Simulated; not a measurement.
# Cu2Se2Sr, a composed functional +U: a self-consistent calculation at fixed positions

Program: an electronic-structure code (development build), plane waves with its own PAW datasets. The cell is a known structure type with other elements put in, at an estimated volume. It was generated, and needn't be a real material.

## Input

Lengths are in Å, energies in eV and positions fractional. Keys for the starting density, mixing and convergence are left out.

```yaml
crystal:
  lattice:
    - [3.80728829, 0.0, 0.0]
    - [-1.90364415, 3.29721381, 0.0]
    - [-1.90364415, 1.09907161, 8.83998088]
  atoms:
    - { symbol: Cu, position: [0.39806, 0.60194, 0.19418] }
    - { symbol: Cu, position: [0.60194, 0.39806, 0.80582] }
    - { symbol: Se, position: [0.2116, 0.7884, 0.6348] }
    - { symbol: Se, position: [0.7884, 0.2116, 0.3652] }
    - { symbol: Sr, position: [0.0, 0.0, 0.0] }
kpoints:
  mp_grid: { grid: [6, 6, 2], shift: [0.5, 0.5, 0.0] }
magnetization:
  spin_polarized: false
scf:
  occupations: { method: fermi_dirac }
  lower_state_search: "off"
hamiltonian:
  pseudopotentials: { kind: paw }
  xc: { exchange: { slater: 0.48, pbe: 0.52 }, correlation: pbe }
  hubbard:
    projectors: all-electron-ortho-atomic
    sites: [{ species: Cu, l: d, u: 6.48, j: 0.54 }]
basis:
  ecutwfc: 420
```

## Result

- Free energy: -27445.5315 eV per cell, -5489.1063 eV per atom (its zero depends on the PAW datasets)
- Energy extrapolated to zero smearing: -27445.4727 eV per cell
- Valence electrons: 80
- k-points at the start of the run: 24
- Spin: not polarised

Electrons near each atom are the smooth valence density's integral over a sphere (radii in Å: Cu 1.40, Se 1.40, Sr 1.40). The spheres may overlap, only waves up to 11 Å⁻¹ are summed, and the values aren't ionic charges.

| Atom | Electrons |
|---|---|
| Cu 1 | 18.45 |
| Cu 2 | 18.45 |
| Se 3 | 14.72 |
| Se 4 | 14.72 |
| Sr 5 | 8.19 |

Eigenvalues of the Hubbard occupation matrices (for one spin):

- Cu 1 3d: 0.98 0.98 0.99 0.99 0.99
- Cu 2 3d: 0.98 0.98 0.99 0.99 0.99

Long-wave Fourier components of the smooth valence density, as its integral over the cell times exp(-iG·r), in electrons:

| h k l | d, Å | Re | Im |
|---|---|---|---|
| 0 0 1 | 8.840 | 1.34 | 0.00 |
| 0 0 2 | 4.420 | -22.1 | 0.00 |
| 0 1 0 | 3.272 | -13.7 | 0.00 |
| 1 0 0 | 3.272 | -13.7 | 0.00 |
| 1 -1 -1 | 3.272 | -13.7 | 0.00 |
| 0 1 1 | 3.200 | -6.42 | 0.00 |
| 1 0 -1 | 3.200 | -6.42 | 0.00 |
| 1 -1 0 | 3.200 | -6.42 | 0.00 |
| 0 1 -1 | 2.952 | -7.54 | 0.00 |
| 1 0 1 | 2.952 | -7.54 | 0.00 |
| 1 -1 -2 | 2.952 | -7.55 | 0.00 |
| 0 0 3 | 2.947 | -3.00 | 0.00 |
| 0 1 2 | 2.800 | 51.5 | 0.00 |
| 1 0 -2 | 2.800 | 51.5 | 0.00 |

This state isn't known to be the ground state.
